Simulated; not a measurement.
# K2NCl6, r2SCAN: a self-consistent calculation at fixed positions

Program: an electronic-structure code (development build), plane waves with its own PAW datasets. The cell is a known structure type with other elements put in, then strained and with its atoms displaced. It was generated, and needn't be a real material.

## Input

Lengths are in Å, energies in eV and positions fractional. Keys for the starting density, mixing and convergence are left out.

```yaml
crystal:
  lattice:
    - [-0.081054, 5.038071, 4.846909]
    - [4.779174, -0.077645, 4.843501]
    - [4.734698, 4.990186, -0.033169]
  atoms:
    - { symbol: K, position: [0.222851, 0.21928, 0.241261] }
    - { symbol: K, position: [0.728927, 0.748596, 0.767094] }
    - { symbol: "N", position: [0.955936, 0.001316, 0.997969] }
    - { symbol: Cl, position: [0.755593, 0.242915, 0.2704] }
    - { symbol: Cl, position: [0.265719, 0.732381, 0.247179] }
    - { symbol: Cl, position: [0.246791, 0.760538, 0.760568] }
    - { symbol: Cl, position: [0.754722, 0.236326, 0.76847] }
    - { symbol: Cl, position: [0.243996, 0.237633, 0.770869] }
    - { symbol: Cl, position: [0.727042, 0.778778, 0.23975] }
kpoints:
  mp_grid: { grid: [3, 3, 3], shift: [0.0, 0.0, 0.0] }
magnetization:
  spin_polarized: false
scf:
  occupations: { method: cold, width: 0.0613 }
  lower_state_search: "off"
hamiltonian:
  pseudopotentials: { kind: paw }
  xc: r2scan
basis:
  ecutwfc: 500
```

## Result

- Free energy: -9974.6533 eV per cell, -1108.2948 eV per atom (its zero depends on the PAW datasets)
- Energy extrapolated to zero smearing: -9974.6512 eV per cell
- Valence electrons: 65
- k-points at the start of the run: 14
- Spin: not polarised

Electrons near each atom are the smooth valence density's integral over a sphere (radii in Å: K 1.40, N 1.02, Cl 1.28). The spheres may overlap, only waves up to 11 Å⁻¹ are summed, and the values aren't ionic charges.

| Atom | Electrons |
|---|---|
| K 1 | 7.81 |
| K 2 | 7.79 |
| N 3 | 4.08 |
| Cl 4 | 6.03 |
| Cl 5 | 6.04 |
| Cl 6 | 6.02 |
| Cl 7 | 6.03 |
| Cl 8 | 6.03 |
| Cl 9 | 6.04 |

Long-wave Fourier components of the smooth valence density, as its integral over the cell times exp(-iG·r), in electrons:

| h k l | d, Å | Re | Im |
|---|---|---|---|
| 1 0 0 | 5.710 | 3.73 | 1.01 |
| 0 1 0 | 5.702 | 7.63 | -0.01 |
| 0 0 1 | 5.636 | 7.01 | -0.11 |
| 1 1 1 | 5.585 | 1.62 | 0.32 |
| 1 0 1 | 5.052 | 1.01 | 0.16 |
| 1 1 0 | 4.862 | 1.49 | -2.58 |
| 0 1 1 | 4.796 | 1.25 | -0.20 |
| 1 -1 0 | 3.523 | 6.07 | 4.07 |
| 0 1 -1 | 3.514 | 6.45 | 1.01 |
| 2 1 1 | 3.492 | 4.82 | 4.79 |
| 1 1 2 | 3.435 | 5.68 | 5.17 |
| 1 0 -1 | 3.428 | 5.98 | 0.99 |
| 1 2 1 | 3.401 | 5.22 | 6.43 |
| 1 -1 1 | 3.045 | 5.66 | 1.11 |

This state isn't known to be the ground state.
